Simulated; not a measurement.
# Hf8O15, r2SCAN: a self-consistent calculation at fixed positions

Program: an electronic-structure code (development build), plane waves with its own PAW datasets. The cell is a crystal's, with a point defect. It was generated, and needn't be a real material.

## Input

Lengths are in Å, energies in eV and positions fractional. Keys for the starting density, mixing and convergence are left out.

```yaml
crystal:
  lattice:
    - [0.0, 5.13724134, 5.13724134]
    - [5.13724134, 0.0, 5.13724134]
    - [5.13724134, 5.13724134, 0.0]
  atoms:
    - { symbol: Hf, position: [0.0, 0.0, 0.0], spin: 0.25 }
    - { symbol: Hf, position: [0.0, 0.0, 0.5], spin: 0.25 }
    - { symbol: Hf, position: [0.0, 0.5, 0.0], spin: 0.25 }
    - { symbol: Hf, position: [0.0, 0.5, 0.5] }
    - { symbol: Hf, position: [0.5, 0.0, 0.0], spin: 0.25 }
    - { symbol: Hf, position: [0.5, 0.0, 0.5] }
    - { symbol: Hf, position: [0.5, 0.5, 0.0] }
    - { symbol: Hf, position: [0.5, 0.5, 0.5] }
    - { symbol: O, position: [0.125, 0.125, 0.125] }
    - { symbol: O, position: [0.125, 0.125, 0.625] }
    - { symbol: O, position: [0.125, 0.625, 0.125] }
    - { symbol: O, position: [0.125, 0.625, 0.625] }
    - { symbol: O, position: [0.625, 0.125, 0.125] }
    - { symbol: O, position: [0.625, 0.125, 0.625] }
    - { symbol: O, position: [0.625, 0.625, 0.125] }
    - { symbol: O, position: [0.625, 0.625, 0.625] }
    - { symbol: O, position: [0.375, 0.375, 0.375] }
    - { symbol: O, position: [0.375, 0.375, 0.875] }
    - { symbol: O, position: [0.375, 0.875, 0.375] }
    - { symbol: O, position: [0.375, 0.875, 0.875] }
    - { symbol: O, position: [0.875, 0.375, 0.375] }
    - { symbol: O, position: [0.875, 0.375, 0.875] }
    - { symbol: O, position: [0.875, 0.875, 0.375] }
kpoints:
  mp_grid: { grid: [3, 3, 3], shift: [0.0, 0.0, 0.0] }
magnetization:
  spin_polarized: true
scf:
  occupations: { method: gaussian, width: 0.0245 }
hamiltonian:
  pseudopotentials: { kind: paw }
  xc: r2scan
basis:
  ecutwfc: 500
total_charge: 1
```

## Result

- Free energy: -134453.5927 eV per cell, -5845.8084 eV per atom (its zero depends on the PAW datasets)
- Energy extrapolated to zero smearing: -134453.5927 eV per cell
- Valence electrons: 297
- k-points at the start of the run: 4
- Spin: collinear

Electrons near each atom are the smooth valence density's integral over a sphere (radii in Å: Hf 1.40, O 0.95). The spheres may overlap, only waves up to 11 Å⁻¹ are summed, and the values aren't ionic charges. The spin moments are the program's own, from other spheres that don't overlap.

| Atom | Electrons | Spin moment, μB |
|---|---|---|
| Hf 1 | 23.86 | 0.03 |
| Hf 2 | 23.86 | 0.03 |
| Hf 3 | 23.86 | 0.03 |
| Hf 4 | 23.91 | 0.00 |
| Hf 5 | 23.86 | 0.03 |
| Hf 6 | 23.91 | 0.00 |
| Hf 7 | 23.91 | 0.00 |
| Hf 8 | 23.91 | 0.00 |
| O 9 | 5.78 | 0.05 |
| O 10 | 5.80 | 0.03 |
| O 11 | 5.80 | 0.03 |
| O 12 | 5.80 | 0.03 |
| O 13 | 5.80 | 0.03 |
| O 14 | 5.80 | 0.03 |
| O 15 | 5.80 | 0.03 |
| O 16 | 5.81 | 0.00 |
| O 17 | 5.81 | 0.01 |
| O 18 | 5.81 | 0.00 |
| O 19 | 5.81 | 0.00 |
| O 20 | 5.81 | 0.00 |
| O 21 | 5.81 | 0.00 |
| O 22 | 5.81 | 0.00 |
| O 23 | 5.81 | 0.00 |

Long-wave Fourier components of the smooth valence density, as its integral over the cell times exp(-iG·r), in electrons:

| h k l | d, Å | Re | Im |
|---|---|---|---|
| 0 0 1 | 5.932 | -4.03 | -3.99 |
| 0 1 0 | 5.932 | -4.03 | -3.99 |
| 1 0 0 | 5.932 | -4.03 | -3.99 |
| 1 1 1 | 5.932 | 4.03 | -3.99 |
| 0 1 1 | 5.137 | 0.00 | -5.59 |
| 1 0 1 | 5.137 | 0.00 | -5.59 |
| 1 1 0 | 5.137 | 0.00 | -5.59 |
| 1 2 1 | 3.633 | 5.03 | 0.00 |
| 2 1 1 | 3.633 | 5.03 | 0.00 |
| 0 1 -1 | 3.633 | -5.03 | 0.00 |
| 1 0 -1 | 3.633 | -5.03 | 0.00 |
| 1 1 2 | 3.633 | 5.03 | 0.00 |
| 1 -1 0 | 3.633 | -5.03 | 0.00 |
| 0 1 2 | 3.098 | 3.29 | -3.25 |

This state isn't known to be the ground state.
